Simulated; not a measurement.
# SrScO3Co, r2SCAN with spin-orbit coupling: a self-consistent calculation at fixed positions

Program: an electronic-structure code (development build), plane waves with its own PAW datasets. The cell is a crystal's, with a point defect. It was generated, and needn't be a real material.

## Input

Lengths are in Å, energies in eV and positions fractional. Keys for the starting density, mixing and convergence are left out.

```yaml
crystal:
  lattice:
    - [2.429306, 2.495103, -0.007716]
    - [2.416819, -2.482915, -0.007325]
    - [1.56712, 0.00471, -10.836464]
  atoms:
    - { symbol: Sr, position: [0.441403, 0.440481, 0.726789] }
    - { symbol: Sc, position: [0.571332, 0.565526, 0.271708] }
    - { symbol: O, position: [0.998742, 0.998636, 0.656756] }
    - { symbol: O, position: [0.002125, 0.001008, 0.341324] }
    - { symbol: Co, position: [0.994693, 0.006897, 0.498319], spin: 3, spin_axis: [0.14313, 0.00043, -0.9897] }
    - { symbol: O, position: [0.49303, 0.495473, 0.498372] }
kpoints:
  mp_grid: { grid: [5, 5, 2], shift: [0.5, 0.5, 0.0] }
magnetization:
  noncollinear: true
  spin_orbit: true
scf:
  occupations: { method: gaussian, width: 0.0374 }
hamiltonian:
  pseudopotentials: { kind: paw_fr }
  xc: r2scan
basis:
  ecutwfc: 500
```

## Result

- Free energy: -12528.1627 eV per cell, -2088.0271 eV per atom (its zero depends on the PAW datasets)
- Energy extrapolated to zero smearing: -12528.1611 eV per cell
- Valence electrons: 56
- k-points at the start of the run: 50
- Spin: spinor wavefunctions
- Total spin moment of the cell: about (0.4, 0.0, -2.5) μB

Electrons near each atom are the smooth valence density's integral over a sphere (radii in Å: Sr 1.40, Sc 1.40, O 0.95, Co 1.39). The spheres may overlap, only waves up to 11 Å⁻¹ are summed, and the values aren't ionic charges. The spin moments are the program's own, under a smooth weight round each atom that overlaps its neighbours', so an atom can show some of a neighbour's spin and they needn't add up to the total.

| Atom | Electrons | Spin moment (x, y, z), μB |
|---|---|---|
| Sr 1 | 8.09 | 0.00, 0.00, -0.02 |
| Sc 2 | 9.18 | -0.06, 0.00, 0.43 |
| O 3 | 5.78 | 0.06, 0.00, -0.38 |
| O 4 | 5.71 | 0.05, 0.00, -0.35 |
| Co 5 | 17.24 | 0.38, 0.00, -2.64 |
| O 6 | 5.55 | 0.05, 0.00, -0.33 |

Long-wave Fourier components of the smooth valence density, as its integral over the cell times exp(-iG·r), in electrons:

| h k l | d, Å | Re | Im |
|---|---|---|---|
| 0 0 1 | 10.832 | -31.7 | -1.42 |
| 0 0 2 | 5.416 | 0.83 | 0.39 |
| 0 0 3 | 3.611 | -3.07 | 0.93 |
| 1 0 0 | 3.462 | 6.88 | 1.25 |
| 0 1 0 | 3.445 | 6.79 | 0.08 |
| 1 0 1 | 3.403 | -7.21 | 0.76 |
| 0 1 1 | 3.387 | -7.36 | 1.81 |
| 1 0 -1 | 3.201 | -16.2 | -1.52 |
| 0 1 -1 | 3.187 | -15.9 | -0.70 |
| 1 0 2 | 3.067 | 12.7 | -1.02 |
| 0 1 2 | 3.055 | 12.8 | -1.72 |
| 1 0 -2 | 2.786 | 14.1 | -0.51 |
| 0 1 -2 | 2.777 | 14.1 | -1.12 |
| 0 0 4 | 2.708 | 18.8 | -0.17 |

This state isn't known to be the ground state.
